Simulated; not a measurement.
# SrI2, PBE: a self-consistent calculation at fixed positions

Program: an electronic-structure code (development build), plane waves with its own PAW datasets. The cell is a known structure type with other elements put in, then strained and with its atoms displaced. It was generated, and needn't be a real material.

## Input

Lengths are in Å, energies in eV and positions fractional. Keys for the starting density, mixing and convergence are left out.

```yaml
crystal:
  lattice:
    - [-0.002315, 3.673643, 3.664147]
    - [3.710926, -0.002737, 3.664569]
    - [3.717738, 3.680877, -0.009549]
  atoms:
    - { symbol: Sr, position: [0.927617, 0.984207, 0.036225] }
    - { symbol: I, position: [0.201922, 0.254627, 0.226413] }
    - { symbol: I, position: [0.764172, 0.752276, 0.753401] }
kpoints:
  mp_grid: { grid: [4, 4, 4], shift: [0.0, 0.0, 0.0] }
magnetization:
  spin_polarized: false
scf:
  occupations: { method: fermi_dirac }
  lower_state_search: "off"
hamiltonian:
  pseudopotentials: { kind: paw }
  xc: pbe
basis:
  ecutwfc: 420
```

## Result

- Free energy: -18573.7739 eV per cell, -6191.2580 eV per atom (its zero depends on the PAW datasets)
- Energy extrapolated to zero smearing: -18573.7739 eV per cell
- Valence electrons: 44
- k-points at the start of the run: 36
- Spin: not polarised

Electrons near each atom are the smooth valence density's integral over a sphere (radii in Å: Sr 1.40, I 1.40). The spheres may overlap, only waves up to 11 Å⁻¹ are summed, and the values aren't ionic charges.

| Atom | Electrons |
|---|---|
| Sr 1 | 8.13 |
| I 2 | 15.27 |
| I 3 | 15.28 |

Long-wave Fourier components of the smooth valence density, as its integral over the cell times exp(-iG·r), in electrons:

| h k l | d, Å | Re | Im |
|---|---|---|---|
| 0 0 1 | 4.267 | 8.45 | -1.31 |
| 0 1 0 | 4.257 | 6.20 | 0.64 |
| 1 0 0 | 4.256 | 10.7 | 3.35 |
| 1 1 1 | 4.252 | -0.80 | 1.03 |
| 0 1 1 | 3.716 | -18.1 | -1.75 |
| 1 0 1 | 3.679 | -16.9 | -2.57 |
| 1 1 0 | 3.669 | -18.4 | 1.07 |
| 1 1 2 | 2.616 | 20.1 | 3.88 |
| 1 0 -1 | 2.614 | 20.7 | 3.24 |
| 1 -1 0 | 2.612 | 20.9 | 3.58 |
| 1 2 1 | 2.607 | 20.5 | 3.74 |
| 0 1 -1 | 2.601 | 21.3 | -0.26 |
| 2 1 1 | 2.594 | 18.0 | 6.66 |
| 0 1 2 | 2.239 | 0.36 | -1.28 |

This state isn't known to be the ground state.
